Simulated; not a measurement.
# O6Nd4Si2, r2SCAN: a self-consistent calculation at fixed positions

Program: an electronic-structure code (development build), plane waves with its own PAW datasets. The cell is disordered. It was generated, and needn't be a real material.

## Input

Lengths are in Å, energies in eV and positions fractional. Keys for the starting density, mixing and convergence are left out.

```yaml
crystal:
  lattice:
    - [5.508138, 0.483779, 0.099604]
    - [0.740572, 6.401347, 0.248051]
    - [0.313326, 1.015668, 5.524763]
  atoms:
    - { symbol: O, position: [0.936863, 0.520607, 0.344033] }
    - { symbol: O, position: [0.125463, 0.28808, 0.296918] }
    - { symbol: O, position: [0.694763, 0.796477, 0.203122] }
    - { symbol: O, position: [0.18684, 0.072835, 0.158528] }
    - { symbol: O, position: [0.670764, 0.233411, 0.783234] }
    - { symbol: O, position: [0.393836, 0.139267, 0.748606] }
    - { symbol: Nd, position: [0.539968, 0.378383, 0.371724] }
    - { symbol: Nd, position: [0.917188, 0.928018, 0.610278] }
    - { symbol: Nd, position: [0.449696, 0.693191, 0.84318] }
    - { symbol: Nd, position: [0.017663, 0.40007, 0.852879] }
    - { symbol: Si, position: [0.531956, 0.092329, 0.079573] }
    - { symbol: Si, position: [0.358635, 0.810157, 0.355049] }
kpoints:
  mp_grid: { grid: [4, 3, 4], shift: [0.0, 0.5, 0.0] }
magnetization:
  spin_polarized: false
scf:
  occupations: { method: fermi_dirac }
  lower_state_search: standard
hamiltonian:
  pseudopotentials: { kind: paw }
  xc: r2scan
basis:
  ecutwfc: 500
```

## Result

- Free energy: -34055.0496 eV per cell, -2837.9208 eV per atom (its zero depends on the PAW datasets)
- Energy extrapolated to zero smearing: -34054.4702 eV per cell
- Valence electrons: 100
- k-points at the start of the run: 26
- Spin: not polarised

Electrons near each atom are the smooth valence density's integral over a sphere (radii in Å: O 0.95, Nd 1.40, Si 1.40). The spheres may overlap, only waves up to 11 Å⁻¹ are summed, and the values aren't ionic charges.

| Atom | Electrons |
|---|---|
| O 1 | 5.50 |
| O 2 | 5.55 |
| O 3 | 5.61 |
| O 4 | 5.72 |
| O 5 | 5.74 |
| O 6 | 5.65 |
| Nd 7 | 11.68 |
| Nd 8 | 11.61 |
| Nd 9 | 11.74 |
| Nd 10 | 11.56 |
| Si 11 | 4.18 |
| Si 12 | 3.89 |

Long-wave Fourier components of the smooth valence density, as its integral over the cell times exp(-iG·r), in electrons:

| h k l | d, Å | Re | Im |
|---|---|---|---|
| 0 1 0 | 6.174 | -3.80 | -9.40 |
| 0 0 1 | 5.478 | -1.80 | 4.41 |
| 1 0 0 | 5.411 | -2.72 | 1.54 |
| 0 1 1 | 4.608 | -2.80 | 4.92 |
| 1 1 0 | 4.510 | -4.92 | -5.54 |
| 1 0 1 | 3.941 | -4.96 | -6.72 |
| 1 1 1 | 3.865 | -13.6 | -4.79 |
| 1 0 -1 | 3.764 | -2.09 | -4.41 |
| 1 -1 0 | 3.737 | 4.68 | 1.64 |
| 0 1 -1 | 3.727 | 0.51 | -3.13 |
| 1 -1 -1 | 3.235 | -1.45 | 19.4 |
| 1 1 -1 | 3.194 | -1.93 | -19.2 |
| 0 2 0 | 3.087 | -5.22 | 7.89 |
| 0 2 1 | 2.970 | -0.05 | -12.9 |

This state isn't known to be the ground state.
